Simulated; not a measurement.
# Ba2Cl2As2F8, RPBE: a self-consistent calculation at fixed positions

Program: an electronic-structure code (development build), plane waves with its own PAW datasets. The cell is a known structure type with other elements put in, at an estimated volume. It was generated, and needn't be a real material.

## Input

Lengths are in Å, energies in eV and positions fractional. Keys for the starting density, mixing and convergence are left out.

```yaml
crystal:
  lattice:
    - [5.497103, 0.0, 0.0]
    - [0.0, 9.832327, 0.0]
    - [0.0, 0.0, 4.977675]
  atoms:
    - { symbol: Ba, position: [0.0, 0.70204, 0.9777] }
    - { symbol: Ba, position: [0.5, 0.29796, 0.4777] }
    - { symbol: Cl, position: [0.5, 0.51853, 0.9849] }
    - { symbol: Cl, position: [0.0, 0.48147, 0.4849] }
    - { symbol: As, position: [0.5, 0.8673, 0.403] }
    - { symbol: As, position: [0.0, 0.1327, 0.903] }
    - { symbol: F, position: [0.5, 0.8561, 0.1041] }
    - { symbol: F, position: [0.0, 0.1439, 0.6041] }
    - { symbol: F, position: [0.2811, 0.7988, 0.468] }
    - { symbol: F, position: [0.2189, 0.2012, 0.968] }
    - { symbol: F, position: [0.7189, 0.7988, 0.468] }
    - { symbol: F, position: [0.7811, 0.2012, 0.968] }
    - { symbol: F, position: [0.5, 0.0085, 0.477] }
    - { symbol: F, position: [0.0, 0.9915, 0.977] }
kpoints:
  mp_grid: { grid: [4, 2, 4], shift: [0.5, 0.0, 0.0] }
magnetization:
  spin_polarized: false
scf:
  occupations: { method: gaussian, width: 0.0651 }
  lower_state_search: "off"
hamiltonian:
  pseudopotentials: { kind: paw }
  xc: rpbe
basis:
  ecutwfc: 420
```

## Result

- Free energy: -30270.9456 eV per cell, -2162.2104 eV per atom (its zero depends on the PAW datasets)
- Energy extrapolated to zero smearing: -30270.9456 eV per cell
- Valence electrons: 120
- k-points at the start of the run: 12
- Spin: not polarised

Electrons near each atom are the smooth valence density's integral over a sphere (radii in Å: Ba 1.40, Cl 1.28, As 1.40, F 0.96). The spheres may overlap, only waves up to 11 Å⁻¹ are summed, and the values aren't ionic charges.

| Atom | Electrons |
|---|---|
| Ba 1 | 7.36 |
| Ba 2 | 7.36 |
| Cl 3 | 6.23 |
| Cl 4 | 6.23 |
| As 5 | 23.09 |
| As 6 | 23.09 |
| F 7 | 7.07 |
| F 8 | 7.07 |
| F 9 | 7.25 |
| F 10 | 7.25 |
| F 11 | 7.25 |
| F 12 | 7.25 |
| F 13 | 7.19 |
| F 14 | 7.19 |

Long-wave Fourier components of the smooth valence density, as its integral over the cell times exp(-iG·r), in electrons:

| h k l | d, Å | Re | Im |
|---|---|---|---|
| 0 1 0 | 9.832 | 31.0 | 0.00 |
| 0 2 0 | 4.916 | -12.9 | 0.00 |
| 1 1 0 | 4.798 | 0.00 | -21.6 |
| 1 -1 0 | 4.798 | 0.00 | 21.6 |
| 0 1 1 | 4.441 | 18.8 | -17.1 |
| 0 1 -1 | 4.441 | -18.8 | -17.1 |
| 1 0 1 | 3.690 | 25.0 | 22.5 |
| 1 0 -1 | 3.690 | 25.0 | -22.5 |
| 1 2 0 | 3.664 | 0.00 | -37.8 |
| 1 -2 0 | 3.664 | 0.00 | 37.8 |
| 0 2 1 | 3.498 | 22.2 | -27.2 |
| 0 2 -1 | 3.498 | -22.2 | -27.2 |
| 1 1 1 | 3.454 | 24.6 | 14.7 |
| 1 1 -1 | 3.454 | 24.6 | -14.7 |

This state isn't known to be the ground state.
